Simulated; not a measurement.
# Ni2S2Tl, r2SCAN: a self-consistent calculation at fixed positions

Program: an electronic-structure code (development build), plane waves with its own PAW datasets. The cell is a slab in vacuum. It was generated, and needn't be a real material.

## Input

Lengths are in Å, energies in eV and positions fractional. Keys for the starting density, mixing and convergence are left out.

```yaml
crystal:
  lattice:
    - [3.882027, 0.0, 0.0]
    - [-0.119752, 3.726849, 0.0]
    - [0.0, 0.0, 21.74334419]
  atoms:
    - { symbol: Ni, position: [0.923301, 0.426502, 0.45807115] }
    - { symbol: Ni, position: [0.420107, 0.940772, 0.45923631] }
    - { symbol: S, position: [0.438499, 0.427188, 0.39092423] }
    - { symbol: S, position: [0.931667, 0.952809, 0.52497216] }
    - { symbol: Tl, position: [0.42214, 0.453175, 0.60907577] }
kpoints:
  mp_grid: { grid: [5, 5, 1], shift: [0.0, 0.0, 0.0] }
magnetization:
  spin_polarized: false
scf:
  occupations: { method: fermi_dirac }
  lower_state_search: "off"
hamiltonian:
  pseudopotentials: { kind: paw }
  xc: r2scan
efield:
  axis: 3
  dipole_correction: true
  amplitude: -0.104
basis:
  ecutwfc: 500
```

## Result

- Free energy: -24961.2848 eV per cell, -4992.2570 eV per atom (its zero depends on the PAW datasets)
- Energy extrapolated to zero smearing: -24961.1626 eV per cell
- Valence electrons: 61
- k-points at the start of the run: 13
- Spin: not polarised

Electrons near each atom are the smooth valence density's integral over a sphere (radii in Å: Ni 1.38, S 1.32, Tl 1.40). The spheres may overlap, only waves up to 11 Å⁻¹ are summed, and the values aren't ionic charges.

| Atom | Electrons |
|---|---|
| Ni 1 | 17.60 |
| Ni 2 | 17.59 |
| S 3 | 5.20 |
| S 4 | 5.36 |
| Tl 5 | 11.16 |

Long-wave Fourier components of the smooth valence density, as its integral over the cell times exp(-iG·r), in electrons:

| h k l | d, Å | Re | Im |
|---|---|---|---|
| 0 0 1 | 21.743 | -54.9 | -3.94 |
| 0 0 2 | 10.872 | 39.4 | 9.20 |
| 0 0 3 | 7.248 | -21.1 | -16.0 |
| 0 0 4 | 5.436 | 6.44 | 23.1 |
| 0 0 5 | 4.349 | 1.61 | -28.6 |
| 1 0 0 | 3.880 | -7.48 | -4.15 |
| 1 0 1 | 3.820 | 6.46 | 0.61 |
| 1 0 -1 | 3.820 | 3.58 | 5.23 |
| 0 1 0 | 3.727 | -7.21 | -4.16 |
| 0 1 1 | 3.673 | 4.73 | 0.58 |
| 0 1 -1 | 3.673 | 4.62 | 5.82 |
| 1 0 2 | 3.654 | -1.12 | 3.40 |
| 1 0 -2 | 3.654 | 3.00 | -3.26 |
| 0 0 6 | 3.624 | -4.19 | 30.7 |

This state isn't known to be the ground state.
